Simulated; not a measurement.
# Os4Si4La2, PBE: a self-consistent calculation at fixed positions

Program: an electronic-structure code (development build), plane waves with its own PAW datasets. The cell is a slab in vacuum. It was generated, and needn't be a real material.

## Input

Lengths are in Å, energies in eV and positions fractional. Keys for the starting density, mixing and convergence are left out.

```yaml
crystal:
  lattice:
    - [4.1787, 0.0, 0.0]
    - [2.09724, -5.403928, 0.0]
    - [0.0, 0.0, 17.402514]
  atoms:
    - { symbol: Os, position: [0.680267, 0.693656, 0.159846] }
    - { symbol: Os, position: [0.524218, 0.99282, 0.379777] }
    - { symbol: Os, position: [0.206116, 0.581711, 0.055402] }
    - { symbol: Os, position: [0.098059, 0.858193, 0.273492] }
    - { symbol: Si, position: [0.265979, 0.508337, 0.19159] }
    - { symbol: Si, position: [0.121454, 0.775244, 0.40906] }
    - { symbol: Si, position: [0.594083, 0.799646, 0.026879] }
    - { symbol: Si, position: [0.471609, 0.075058, 0.241092] }
    - { symbol: La, position: [0.92522, 0.144517, 0.112679] }
    - { symbol: La, position: [0.802859, 0.427704, 0.324197] }
kpoints:
  mp_grid: { grid: [5, 4, 1], shift: [0.0, 0.5, 0.0] }
magnetization:
  spin_polarized: false
scf:
  occupations: { method: fermi_dirac }
  lower_state_search: "off"
hamiltonian:
  pseudopotentials: { kind: paw }
  xc: pbe
basis:
  ecutwfc: 420
```

## Result

- Free energy: -60581.5859 eV per cell, -6058.1586 eV per atom (its zero depends on the PAW datasets)
- Energy extrapolated to zero smearing: -60581.4529 eV per cell
- Valence electrons: 102
- k-points at the start of the run: 10
- Spin: not polarised

Electrons near each atom are the smooth valence density's integral over a sphere (radii in Å: Os 1.40, Si 1.40, La 1.40). The spheres may overlap, only waves up to 11 Å⁻¹ are summed, and the values aren't ionic charges.

| Atom | Electrons |
|---|---|
| Os 1 | 15.15 |
| Os 2 | 14.84 |
| Os 3 | 14.88 |
| Os 4 | 15.10 |
| Si 5 | 4.20 |
| Si 6 | 3.53 |
| Si 7 | 3.54 |
| Si 8 | 3.94 |
| La 9 | 8.28 |
| La 10 | 8.27 |

Long-wave Fourier components of the smooth valence density, as its integral over the cell times exp(-iG·r), in electrons:

| h k l | d, Å | Re | Im |
|---|---|---|---|
| 0 0 1 | 17.402 | 14.9 | -71.5 |
| 0 0 2 | 8.701 | -13.8 | -6.34 |
| 0 0 3 | 5.801 | 11.4 | -17.1 |
| 0 1 0 | 5.404 | 4.24 | 24.8 |
| 0 1 1 | 5.161 | -0.63 | 1.35 |
| 0 1 -1 | 5.161 | -34.7 | 14.6 |
| 0 1 2 | 4.591 | -1.63 | 13.4 |
| 0 1 -2 | 4.591 | -15.2 | -22.4 |
| 0 0 4 | 4.351 | -13.2 | -13.3 |
| 0 1 3 | 3.954 | 3.12 | 1.33 |
| 0 1 -3 | 3.954 | 5.50 | -4.88 |
| 1 1 0 | 3.899 | -1.19 | 1.41 |
| 1 0 0 | 3.896 | 1.15 | 0.16 |
| 1 1 1 | 3.805 | 2.57 | 3.63 |

This state isn't known to be the ground state.
